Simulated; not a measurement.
# B4Tm2Ga3In, r2SCAN: a self-consistent calculation at fixed positions

Program: an electronic-structure code (development build), plane waves with its own PAW datasets. The cell is a crystal's, with a point defect. It was generated, and needn't be a real material.

## Input

Lengths are in Å, energies in eV and positions fractional. Keys for the starting density, mixing and convergence are left out.

```yaml
crystal:
  lattice:
    - [6.063163, -0.021059, -0.135506]
    - [-0.021059, 6.090413, -0.01527]
    - [-0.088386, -0.00996, 3.942883]
  atoms:
    - { symbol: B, position: [0.36457, 0.858841, 0.483234] }
    - { symbol: B, position: [0.140061, 0.36749, 0.49985] }
    - { symbol: B, position: [0.633767, 0.135389, 0.507461] }
    - { symbol: B, position: [0.856643, 0.642351, 0.495393] }
    - { symbol: Tm, position: [0.006998, 0.003457, 0.999617] }
    - { symbol: Tm, position: [0.507476, 0.504027, 0.006616] }
    - { symbol: Ga, position: [0.161174, 0.663624, 0.505403] }
    - { symbol: Ga, position: [0.344254, 0.156982, 0.505014] }
    - { symbol: Ga, position: [0.843931, 0.342783, 0.507155] }
    - { symbol: In, position: [0.656188, 0.838546, 0.498313] }
kpoints:
  mp_grid: { grid: [3, 3, 5], shift: [0.0, 0.0, 0.5] }
magnetization:
  spin_polarized: false
scf:
  occupations: { method: fermi_dirac }
  lower_state_search: standard
hamiltonian:
  pseudopotentials: { kind: paw }
  xc: r2scan
basis:
  ecutwfc: 500
```

## Result

- Free energy: -43437.8740 eV per cell, -4343.7874 eV per atom (its zero depends on the PAW datasets)
- Energy extrapolated to zero smearing: -43437.5771 eV per cell
- Valence electrons: 110
- k-points at the start of the run: 23
- Spin: not polarised

Electrons near each atom are the smooth valence density's integral over a sphere (radii in Å: B 1.15, Tm 1.40, Ga 1.40, In 1.40). The spheres may overlap, only waves up to 11 Å⁻¹ are summed, and the values aren't ionic charges.

| Atom | Electrons |
|---|---|
| B 1 | 3.86 |
| B 2 | 3.52 |
| B 3 | 3.72 |
| B 4 | 3.81 |
| Tm 5 | 20.87 |
| Tm 6 | 20.89 |
| Ga 7 | 13.41 |
| Ga 8 | 13.42 |
| Ga 9 | 13.34 |
| In 10 | 13.08 |

Long-wave Fourier components of the smooth valence density, as its integral over the cell times exp(-iG·r), in electrons:

| h k l | d, Å | Re | Im |
|---|---|---|---|
| 0 1 0 | 6.090 | -0.19 | 0.15 |
| 1 0 0 | 6.059 | -0.17 | -0.62 |
| 1 -1 0 | 4.311 | 20.4 | -1.89 |
| 1 1 0 | 4.280 | 22.1 | -3.03 |
| 0 0 1 | 3.940 | -12.2 | 0.15 |
| 1 0 -1 | 3.373 | -0.45 | 0.27 |
| 0 1 -1 | 3.316 | -0.05 | 0.36 |
| 0 1 1 | 3.300 | 1.32 | 1.23 |
| 1 0 1 | 3.237 | -0.28 | 2.46 |
| 0 2 0 | 3.045 | 15.7 | -2.81 |
| 2 0 0 | 3.029 | 16.5 | -1.16 |
| 1 1 -1 | 2.951 | 42.6 | -1.28 |
| 1 -1 -1 | 2.950 | 44.8 | 2.09 |
| 1 -1 1 | 2.868 | 44.5 | -0.19 |

This state isn't known to be the ground state.
